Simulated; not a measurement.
# Se8Ga4Cd2, a composed functional: a self-consistent calculation at fixed positions

Program: an electronic-structure code (development build), plane waves with its own PAW datasets. The cell is a slab in vacuum. It was generated, and needn't be a real material.

## Input

Lengths are in Å, energies in eV and positions fractional. Keys for the starting density, mixing and convergence are left out.

```yaml
crystal:
  lattice:
    - [6.651794, 0.0, 0.0]
    - [2.394125, -5.090463, 0.0]
    - [0.0, 0.0, 26.43432145]
  atoms:
    - { symbol: Se, position: [0.482558, 0.030837, 0.42643436] }
    - { symbol: Se, position: [0.022311, 0.770556, 0.60953201] }
    - { symbol: Se, position: [0.118683, 0.677615, 0.47016576] }
    - { symbol: Se, position: [0.553426, 0.512598, 0.67150708] }
    - { symbol: Se, position: [0.308693, 0.60566, 0.32155166] }
    - { symbol: Se, position: [0.68249, 0.422133, 0.5176807] }
    - { symbol: Se, position: [0.836846, 0.32404, 0.37314513] }
    - { symbol: Se, position: [0.322096, 0.047671, 0.56312934] }
    - { symbol: Ga, position: [0.601299, 0.208957, 0.35293611] }
    - { symbol: Ga, position: [0.034128, 0.99645, 0.54312285] }
    - { symbol: Ga, position: [0.413, 0.305246, 0.4929666] }
    - { symbol: Ga, position: [0.881725, 0.041361, 0.67844834] }
    - { symbol: Cd, position: [0.211329, 0.919557, 0.39304743] }
    - { symbol: Cd, position: [0.64371, 0.699135, 0.58766566] }
kpoints:
  mp_grid: { grid: [3, 4, 1], shift: [0.0, 0.5, 0.0] }
magnetization:
  spin_polarized: false
scf:
  occupations: { method: fermi_dirac }
  lower_state_search: "off"
hamiltonian:
  pseudopotentials: { kind: paw }
  xc: { exchange: pbe, correlation: pbe }
efield:
  axis: 3
  dipole_correction: true
basis:
  ecutwfc: 420
```

## Result

- Free energy: -75393.2100 eV per cell, -5385.2293 eV per atom (its zero depends on the PAW datasets)
- Energy extrapolated to zero smearing: -75393.0939 eV per cell
- Valence electrons: 220
- k-points at the start of the run: 6
- Spin: not polarised

Electrons near each atom are the smooth valence density's integral over a sphere (radii in Å: Se 1.40, Ga 1.40, Cd 1.40). The spheres may overlap, only waves up to 11 Å⁻¹ are summed, and the values aren't ionic charges.

| Atom | Electrons |
|---|---|
| Se 1 | 15.30 |
| Se 2 | 15.22 |
| Se 3 | 15.13 |
| Se 4 | 14.85 |
| Se 5 | 14.96 |
| Se 6 | 15.23 |
| Se 7 | 15.28 |
| Se 8 | 15.47 |
| Ga 9 | 12.46 |
| Ga 10 | 12.54 |
| Ga 11 | 12.47 |
| Ga 12 | 11.78 |
| Cd 13 | 18.98 |
| Cd 14 | 19.02 |

Long-wave Fourier components of the smooth valence density, as its integral over the cell times exp(-iG·r), in electrons:

| h k l | d, Å | Re | Im |
|---|---|---|---|
| 0 0 1 | 26.434 | -169 | -1.52 |
| 0 0 2 | 13.217 | 59.8 | 1.59 |
| 0 0 3 | 8.811 | 25.1 | 2.91 |
| 0 0 4 | 6.609 | -40.0 | -13.5 |
| 1 0 0 | 6.019 | -19.2 | -6.67 |
| 1 0 1 | 5.869 | -10.8 | 16.4 |
| 1 0 -1 | 5.869 | 37.7 | 1.30 |
| 1 0 2 | 5.478 | 23.7 | -22.2 |
| 1 0 -2 | 5.478 | -28.6 | -4.39 |
| 0 0 5 | 5.287 | 9.73 | 25.5 |
| 1 1 0 | 5.102 | 52.1 | -3.69 |
| 0 1 0 | 5.090 | 9.43 | 10.7 |
| 1 1 1 | 5.010 | -22.4 | 2.64 |
| 1 1 -1 | 5.010 | -35.3 | 8.86 |

This state isn't known to be the ground state.
